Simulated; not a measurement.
# Sb2F2Cl2, Hartree-Fock: a self-consistent calculation at fixed positions

Program: an electronic-structure code (development build), plane waves with its own PAW datasets. The cell is a known structure type with other elements put in, then strained and with its atoms displaced. It was generated, and needn't be a real material.

## Input

Lengths are in Å, energies in eV and positions fractional. Keys for the starting density, mixing and convergence are left out.

```yaml
crystal:
  lattice:
    - [6.206665, 0.118308, -0.023673]
    - [0.41637, 4.884017, 3.297859]
    - [-0.994145, -0.82792, 3.270899]
  atoms:
    - { symbol: Sb, position: [0.770487, 0.517755, 0.646631] }
    - { symbol: Sb, position: [0.261033, 0.497642, 0.33117] }
    - { symbol: F, position: [0.069757, 0.220138, 0.89578] }
    - { symbol: F, position: [0.937066, 0.71566, 0.127273] }
    - { symbol: Cl, position: [0.635127, 0.231934, 0.244321] }
    - { symbol: Cl, position: [0.346061, 0.84523, 0.777764] }
kpoints:
  mp_grid: { grid: [2, 2, 4], shift: [0, 0, 0] }
magnetization:
  spin_polarized: false
scf:
  occupations: { method: fermi_dirac }
hamiltonian:
  pseudopotentials: { kind: paw }
  xc: hf
basis:
  ecutwfc: 420
```

## Result

The hybrid ran on the mesh above. Its free energy and density were then corrected to a 3×3×6 mesh, by adding the change that a PBE run showed between the two meshes.

- Free energy: -16572.7443 eV per cell, -2762.1240 eV per atom (its zero depends on the PAW datasets)
- Valence electrons: 58
- k-points at the start of the run: 12
- Spin: not polarised

Electrons near each atom are the smooth valence density's integral over a sphere (radii in Å: Sb 1.40, F 0.96, Cl 1.28). The spheres may overlap, only waves up to 11 Å⁻¹ are summed, and the values aren't ionic charges.

| Atom | Electrons |
|---|---|
| Sb 1 | 12.67 |
| Sb 2 | 12.86 |
| F 3 | 6.81 |
| F 4 | 6.87 |
| Cl 5 | 6.33 |
| Cl 6 | 6.29 |

Long-wave Fourier components of the smooth valence density, as its integral over the cell times exp(-iG·r), in electrons:

| h k l | d, Å | Re | Im |
|---|---|---|---|
| 1 0 0 | 5.832 | 5.66 | -1.02 |
| 0 1 0 | 5.525 | -20.5 | 0.17 |
| 1 1 0 | 4.454 | -1.80 | -1.68 |
| 1 -1 0 | 3.678 | -2.39 | -3.26 |
| 0 1 1 | 3.272 | 9.95 | 3.23 |
| 1 0 -1 | 3.271 | 13.3 | -3.25 |
| 1 -1 -1 | 3.188 | -4.03 | 0.95 |
| 0 0 1 | 3.159 | -0.62 | -1.24 |
| 2 0 0 | 2.916 | -10.7 | 2.79 |
| 2 1 0 | 2.808 | 1.38 | -4.36 |
| 0 2 0 | 2.763 | 2.46 | -3.46 |
| 1 2 0 | 2.703 | -0.89 | -6.55 |
| 2 0 -1 | 2.622 | 14.2 | -1.65 |
| 1 1 1 | 2.606 | 21.1 | -1.84 |

This state isn't known to be the ground state.
